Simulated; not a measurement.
# Ru2As2Ag2, r2SCAN: a self-consistent calculation at fixed positions

Program: an electronic-structure code (development build), plane waves with its own PAW datasets. The cell is a known structure type with other elements put in, then strained and with its atoms displaced. It was generated, and needn't be a real material.

## Input

Lengths are in Å, energies in eV and positions fractional. Keys for the starting density, mixing and convergence are left out.

```yaml
crystal:
  lattice:
    - [3.756303, -0.068486, -0.076433]
    - [-0.068486, 4.02983, 0.142672]
    - [-0.122416, 0.228506, 6.768654]
  atoms:
    - { symbol: Ru, position: [0.022567, 0.991254, 0.025661] }
    - { symbol: Ru, position: [0.524743, 0.486611, 0.99472] }
    - { symbol: As, position: [0.025789, 0.45051, 0.773777] }
    - { symbol: As, position: [0.507089, 0.996267, 0.249277] }
    - { symbol: Ag, position: [0.982361, 0.521584, 0.32182] }
    - { symbol: Ag, position: [0.535514, 0.990419, 0.674511] }
kpoints:
  mp_grid: { grid: [5, 5, 3], shift: [0.5, 0.5, 0.5] }
magnetization:
  spin_polarized: false
scf:
  occupations: { method: gaussian, width: 0.0488 }
  lower_state_search: "off"
hamiltonian:
  pseudopotentials: { kind: paw }
  xc: r2scan
basis:
  ecutwfc: 500
```

## Result

- Free energy: -36717.9340 eV per cell, -6119.6557 eV per atom (its zero depends on the PAW datasets)
- Energy extrapolated to zero smearing: -36717.9322 eV per cell
- Valence electrons: 100
- k-points at the start of the run: 38
- Spin: not polarised

Electrons near each atom are the smooth valence density's integral over a sphere (radii in Å: Ru 1.40, As 1.40, Ag 1.40). The spheres may overlap, only waves up to 11 Å⁻¹ are summed, and the values aren't ionic charges.

| Atom | Electrons |
|---|---|
| Ru 1 | 15.47 |
| Ru 2 | 15.42 |
| As 3 | 14.43 |
| As 4 | 14.43 |
| Ag 5 | 18.13 |
| Ag 6 | 18.03 |

Long-wave Fourier components of the smooth valence density, as its integral over the cell times exp(-iG·r), in electrons:

| h k l | d, Å | Re | Im |
|---|---|---|---|
| 0 0 1 | 6.753 | 15.2 | -2.16 |
| 0 1 0 | 4.021 | 0.70 | -0.75 |
| 1 0 0 | 3.753 | 0.16 | 3.63 |
| 0 1 1 | 3.563 | 2.73 | -0.77 |
| 0 0 2 | 3.376 | -16.8 | 0.00 |
| 0 1 -1 | 3.356 | -6.48 | -3.25 |
| 1 0 -1 | 3.333 | 1.02 | 2.66 |
| 1 0 1 | 3.230 | 2.12 | -6.80 |
| 1 -1 0 | 2.790 | -23.5 | 1.51 |
| 1 1 0 | 2.699 | -24.3 | -0.40 |
| 0 1 2 | 2.677 | -0.51 | -23.6 |
| 1 -1 -1 | 2.649 | 34.3 | -3.51 |
| 1 0 -2 | 2.557 | -1.42 | -18.0 |
| 1 1 1 | 2.523 | 24.4 | -3.00 |

This state isn't known to be the ground state.
